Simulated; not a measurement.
# I2Na2O4H8, PBE: a self-consistent calculation at fixed positions

Program: an electronic-structure code (development build), plane waves with its own PAW datasets. The cell is a slab in vacuum. It was generated, and needn't be a real material.

## Input

Lengths are in Å, energies in eV and positions fractional. Keys for the starting density, mixing and convergence are left out.

```yaml
crystal:
  lattice:
    - [7.148703, 0.0, 0.0]
    - [-0.919843, -8.839535, 0.0]
    - [0.0, 0.0, 11.56278]
  atoms:
    - { symbol: I, position: [0.75435, 0.093566, 0.105672] }
    - { symbol: I, position: [0.973504, 0.619222, 0.133055] }
    - { symbol: Na, position: [0.392071, 0.210307, 0.222503] }
    - { symbol: Na, position: [0.337746, 0.499999, 0.019509] }
    - { symbol: O, position: [0.218535, 0.975043, 0.26455] }
    - { symbol: O, position: [0.113223, 0.327875, 0.321449] }
    - { symbol: O, position: [0.504779, 0.4829, 0.193175] }
    - { symbol: O, position: [0.226298, 0.233497, 0.04611] }
    - { symbol: H, position: [0.630761, 0.507139, 0.190273] }
    - { symbol: H, position: [0.092639, 0.205398, 0.051554] }
    - { symbol: H, position: [0.456064, 0.55024, 0.252186] }
    - { symbol: H, position: [0.883667, 0.750423, 0.333731] }
    - { symbol: H, position: [0.14429, 0.912284, 0.212983] }
    - { symbol: H, position: [0.585724, 0.806762, 0.034913] }
    - { symbol: H, position: [0.272913, 0.90512, 0.320711] }
    - { symbol: H, position: [0.06692, 0.398727, 0.271772] }
kpoints:
  mp_grid: { grid: [3, 2, 1], shift: [0.5, 0.5, 0.0] }
magnetization:
  spin_polarized: false
scf:
  occupations: { method: fermi_dirac }
  lower_state_search: "off"
hamiltonian:
  pseudopotentials: { kind: paw }
  xc: pbe
basis:
  ecutwfc: 420
```

## Result

- Free energy: -20390.7212 eV per cell, -1274.4201 eV per atom (its zero depends on the PAW datasets)
- Energy extrapolated to zero smearing: -20390.5301 eV per cell
- Valence electrons: 84
- k-points at the start of the run: 3
- Spin: not polarised

Electrons near each atom are the smooth valence density's integral over a sphere (radii in Å: I 1.40, Na 1.40, O 0.95, H 0.66). The spheres may overlap, only waves up to 11 Å⁻¹ are summed, and the values aren't ionic charges.

| Atom | Electrons |
|---|---|
| I 1 | 14.94 |
| I 2 | 14.99 |
| Na 3 | 8.25 |
| Na 4 | 8.19 |
| O 5 | 5.96 |
| O 6 | 5.64 |
| O 7 | 6.03 |
| O 8 | 5.69 |
| H 9 | 1.23 |
| H 10 | 1.07 |
| H 11 | 0.97 |
| H 12 | 0.42 |
| H 13 | 1.11 |
| H 14 | 0.44 |
| H 15 | 0.96 |
| H 16 | 1.15 |

Long-wave Fourier components of the smooth valence density, as its integral over the cell times exp(-iG·r), in electrons:

| h k l | d, Å | Re | Im |
|---|---|---|---|
| 0 0 1 | 11.563 | 39.9 | -56.1 |
| 0 1 0 | 8.839 | -7.07 | -15.6 |
| 1 0 0 | 7.110 | 6.13 | -10.3 |
| 0 1 1 | 7.022 | -15.7 | -2.82 |
| 0 1 -1 | 7.022 | 4.45 | -7.36 |
| 1 0 1 | 6.057 | -5.34 | -2.37 |
| 1 0 -1 | 6.057 | 7.19 | 7.29 |
| 1 -1 0 | 5.844 | 5.56 | -0.34 |
| 0 0 2 | 5.781 | -8.58 | -34.8 |
| 1 1 0 | 5.280 | -9.33 | 20.1 |
| 1 -1 1 | 5.215 | -8.48 | 4.50 |
| 1 -1 -1 | 5.215 | 9.73 | 8.58 |
| 0 1 2 | 4.838 | -4.39 | 4.32 |
| 0 1 -2 | 4.838 | -2.41 | -1.19 |

This state isn't known to be the ground state.
